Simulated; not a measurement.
# F4Cu4O4H4, PBE: a self-consistent calculation at fixed positions

Program: an electronic-structure code (development build), plane waves with its own PAW datasets. The cell is strained, with displaced atoms. It was generated, and needn't be a real material.

## Input

Lengths are in Å, energies in eV and positions fractional. Keys for the starting density, mixing and convergence are left out.

```yaml
crystal:
  lattice:
    - [5.374552, 0.010374, 0.01152]
    - [0.012478, 6.413979, -0.000185]
    - [-1.991647, -0.004, 4.737916]
  atoms:
    - { symbol: F, position: [0.369945, 0.383209, 0.735025] }
    - { symbol: F, position: [0.121339, 0.889293, 0.260624] }
    - { symbol: F, position: [0.629352, 0.612843, 0.260342] }
    - { symbol: F, position: [0.867847, 0.119237, 0.731538] }
    - { symbol: Cu, position: [0.259542, 0.122571, 0.989133] }
    - { symbol: Cu, position: [0.249013, 0.62235, 0.008696] }
    - { symbol: Cu, position: [0.745236, 0.876963, 0.009936] }
    - { symbol: Cu, position: [0.755517, 0.374345, 0.997615] }
    - { symbol: O, position: [0.160908, 0.362588, 0.174895] }
    - { symbol: O, position: [0.3353, 0.864774, 0.820372] }
    - { symbol: O, position: [0.845826, 0.633176, 0.827976] }
    - { symbol: O, position: [0.661341, 0.134998, 0.174889] }
    - { symbol: H, position: [0.213167, 0.368977, 0.388532] }
    - { symbol: H, position: [0.29024, 0.872263, 0.624127] }
    - { symbol: H, position: [0.790814, 0.633198, 0.617839] }
    - { symbol: H, position: [0.704753, 0.1294, 0.382576] }
kpoints:
  mp_grid: { grid: [4, 3, 4], shift: [0.5, 0.0, 0.5] }
magnetization:
  spin_polarized: false
scf:
  occupations: { method: fermi_dirac }
  lower_state_search: "off"
hamiltonian:
  pseudopotentials: { kind: paw }
  xc: pbe
basis:
  ecutwfc: 420
```

## Result

- Free energy: -32063.5422 eV per cell, -2003.9714 eV per atom (its zero depends on the PAW datasets)
- Energy extrapolated to zero smearing: -32063.3913 eV per cell
- Valence electrons: 132
- k-points at the start of the run: 24
- Spin: not polarised

Electrons near each atom are the smooth valence density's integral over a sphere (radii in Å: F 0.96, Cu 1.40, O 0.95, H 0.66). The spheres may overlap, only waves up to 11 Å⁻¹ are summed, and the values aren't ionic charges.

| Atom | Electrons |
|---|---|
| F 1 | 6.68 |
| F 2 | 6.68 |
| F 3 | 6.68 |
| F 4 | 6.67 |
| Cu 5 | 18.78 |
| Cu 6 | 18.80 |
| Cu 7 | 18.80 |
| Cu 8 | 18.78 |
| O 9 | 5.80 |
| O 10 | 5.87 |
| O 11 | 5.82 |
| O 12 | 5.83 |
| H 13 | 0.92 |
| H 14 | 1.12 |
| H 15 | 0.96 |
| H 16 | 0.97 |

Long-wave Fourier components of the smooth valence density, as its integral over the cell times exp(-iG·r), in electrons:

| h k l | d, Å | Re | Im |
|---|---|---|---|
| 0 1 0 | 6.414 | 0.22 | -0.71 |
| 1 0 0 | 4.959 | -0.36 | 0.10 |
| 0 0 1 | 4.742 | 72.2 | -0.52 |
| 1 0 -1 | 4.371 | -2.11 | 0.16 |
| 1 1 0 | 3.930 | 3.89 | 0.46 |
| 1 -1 0 | 3.917 | 3.45 | -0.09 |
| 0 1 -1 | 3.813 | -3.57 | -0.30 |
| 0 1 1 | 3.813 | 3.39 | 0.47 |
| 1 1 -1 | 3.617 | -5.40 | 0.71 |
| 1 -1 -1 | 3.607 | -5.79 | 0.38 |
| 0 2 0 | 3.207 | 1.54 | -0.05 |
| 1 0 1 | 2.912 | 0.69 | -0.08 |
| 1 2 0 | 2.697 | -24.8 | 0.27 |
| 1 -2 0 | 2.689 | 24.6 | -1.55 |

This state isn't known to be the ground state.
